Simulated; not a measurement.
# I2S6Y2Zn2, a composed functional: a self-consistent calculation at fixed positions

Program: an electronic-structure code (development build), plane waves with its own PAW datasets. The cell is a known structure type with other elements put in, then strained and with its atoms displaced. It was generated, and needn't be a real material.

## Input

Lengths are in Å, energies in eV and positions fractional. Keys for the starting density, mixing and convergence are left out.

```yaml
crystal:
  lattice:
    - [3.878881, 0.055583, -0.019609]
    - [1.833303, -7.496055, -0.068782]
    - [0.051752, -0.081511, -10.229795]
  atoms:
    - { symbol: I, position: [0.709751, 0.524423, 0.758459] }
    - { symbol: I, position: [0.237934, 0.473162, 0.266599] }
    - { symbol: S, position: [0.471323, 0.223265, 0.933477] }
    - { symbol: S, position: [0.595516, 0.772882, 0.427849] }
    - { symbol: S, position: [0.62057, 0.764258, 0.055193] }
    - { symbol: S, position: [0.388362, 0.232589, 0.573999] }
    - { symbol: "Y", position: [0.95912, 0.016274, 0.004894] }
    - { symbol: "Y", position: [0.993369, 0.009428, 0.513394] }
    - { symbol: S, position: [0.130833, 0.872238, 0.762494] }
    - { symbol: S, position: [0.984034, 0.098159, 0.259556] }
    - { symbol: Zn, position: [0.484898, 0.103744, 0.732722] }
    - { symbol: Zn, position: [0.542565, 0.904118, 0.246672] }
kpoints:
  mp_grid: { grid: [5, 3, 2], shift: [0.0, 0.0, 0.0] }
magnetization:
  spin_polarized: false
scf:
  occupations: { method: gaussian, width: 0.2896 }
  lower_state_search: "off"
hamiltonian:
  pseudopotentials: { kind: paw }
  xc:
    exchange: { pbe: { weight: 1.0, kappa: 0.957, mu: 0.2176 } }
    correlation: pbe
basis:
  ecutwfc: 420
```

## Result

- Free energy: -34790.5698 eV per cell, -2899.2141 eV per atom (its zero depends on the PAW datasets)
- Energy extrapolated to zero smearing: -34790.3456 eV per cell
- Valence electrons: 116
- k-points at the start of the run: 16
- Spin: not polarised

Electrons near each atom are the smooth valence density's integral over a sphere (radii in Å: I 1.40, S 1.32, Y 1.40, Zn 1.40). The spheres may overlap, only waves up to 11 Å⁻¹ are summed, and the values aren't ionic charges.

| Atom | Electrons |
|---|---|
| I 1 | 14.89 |
| I 2 | 14.88 |
| S 3 | 5.48 |
| S 4 | 5.41 |
| S 5 | 5.29 |
| S 6 | 5.73 |
| Y 7 | 9.10 |
| Y 8 | 8.94 |
| S 9 | 5.26 |
| S 10 | 5.38 |
| Zn 11 | 12.01 |
| Zn 12 | 11.79 |

Long-wave Fourier components of the smooth valence density, as its integral over the cell times exp(-iG·r), in electrons:

| h k l | d, Å | Re | Im |
|---|---|---|---|
| 0 0 1 | 10.228 | -1.32 | 0.94 |
| 0 1 0 | 7.521 | 17.0 | -1.36 |
| 0 1 1 | 6.106 | 9.63 | 1.01 |
| 0 1 -1 | 6.013 | -9.41 | 1.93 |
| 0 0 2 | 5.114 | -28.5 | 1.48 |
| 0 1 2 | 4.261 | 16.9 | -7.16 |
| 0 1 -2 | 4.198 | 20.5 | 5.56 |
| 1 0 0 | 3.781 | -13.5 | 2.46 |
| 0 2 0 | 3.760 | 28.7 | -2.14 |
| 1 1 0 | 3.729 | -7.79 | 1.57 |
| 1 0 1 | 3.554 | -13.6 | -0.17 |
| 0 2 1 | 3.548 | 18.5 | -1.96 |
| 1 0 -1 | 3.539 | 13.4 | 10.0 |
| 1 1 1 | 3.519 | 10.8 | 5.64 |

This state isn't known to be the ground state.
